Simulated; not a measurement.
# TbBi, PBE: a self-consistent calculation at fixed positions

Program: an electronic-structure code (development build), plane waves with its own PAW datasets. The cell is a known structure type with other elements put in, at an estimated volume. It was generated, and needn't be a real material.

## Input

Lengths are in Å, energies in eV and positions fractional. Keys for the starting density, mixing and convergence are left out.

```yaml
crystal:
  lattice:
    - [0.0, 3.171817, 3.171817]
    - [3.171817, 0.0, 3.171817]
    - [3.171817, 3.171817, 0.0]
  atoms:
    - { symbol: Tb, position: [0.0, 0.0, 0.0] }
    - { symbol: Bi, position: [0.5, 0.5, 0.5] }
kpoints:
  mp_grid: { grid: [5, 5, 5], shift: [0.0, 0.0, 0.0] }
magnetization:
  spin_polarized: false
scf:
  occupations: { method: fermi_dirac }
  lower_state_search: "off"
hamiltonian:
  pseudopotentials: { kind: paw }
  xc: pbe
basis:
  ecutwfc: 420
```

## Result

- Free energy: -22336.9315 eV per cell, -11168.4658 eV per atom (its zero depends on the PAW datasets)
- Energy extrapolated to zero smearing: -22336.5109 eV per cell
- Valence electrons: 34
- k-points at the start of the run: 10
- Spin: not polarised

Electrons near each atom are the smooth valence density's integral over a sphere (radii in Å: Tb 1.40, Bi 1.40). The spheres may overlap, only waves up to 11 Å⁻¹ are summed, and the values aren't ionic charges.

| Atom | Electrons |
|---|---|
| Tb 1 | 16.84 |
| Bi 2 | 13.05 |

Long-wave Fourier components of the smooth valence density, as its integral over the cell times exp(-iG·r), in electrons:

| h k l | d, Å | Re | Im |
|---|---|---|---|
| 0 0 1 | 3.663 | 3.67 | 0.00 |
| 0 1 0 | 3.663 | 3.67 | 0.00 |
| 1 0 0 | 3.663 | 3.67 | 0.00 |
| 1 1 1 | 3.663 | 3.67 | 0.00 |
| 0 1 1 | 3.172 | 20.5 | 0.00 |
| 1 0 1 | 3.172 | 20.5 | 0.00 |
| 1 1 0 | 3.172 | 20.5 | 0.00 |
| 0 1 -1 | 2.243 | 14.2 | 0.00 |
| 1 0 -1 | 2.243 | 14.2 | 0.00 |
| 1 1 2 | 2.243 | 14.2 | 0.00 |
| 1 2 1 | 2.243 | 14.2 | 0.00 |
| 1 -1 0 | 2.243 | 14.2 | 0.00 |
| 2 1 1 | 2.243 | 14.2 | 0.00 |
| 1 1 -1 | 1.913 | 3.39 | 0.00 |

This state isn't known to be the ground state.
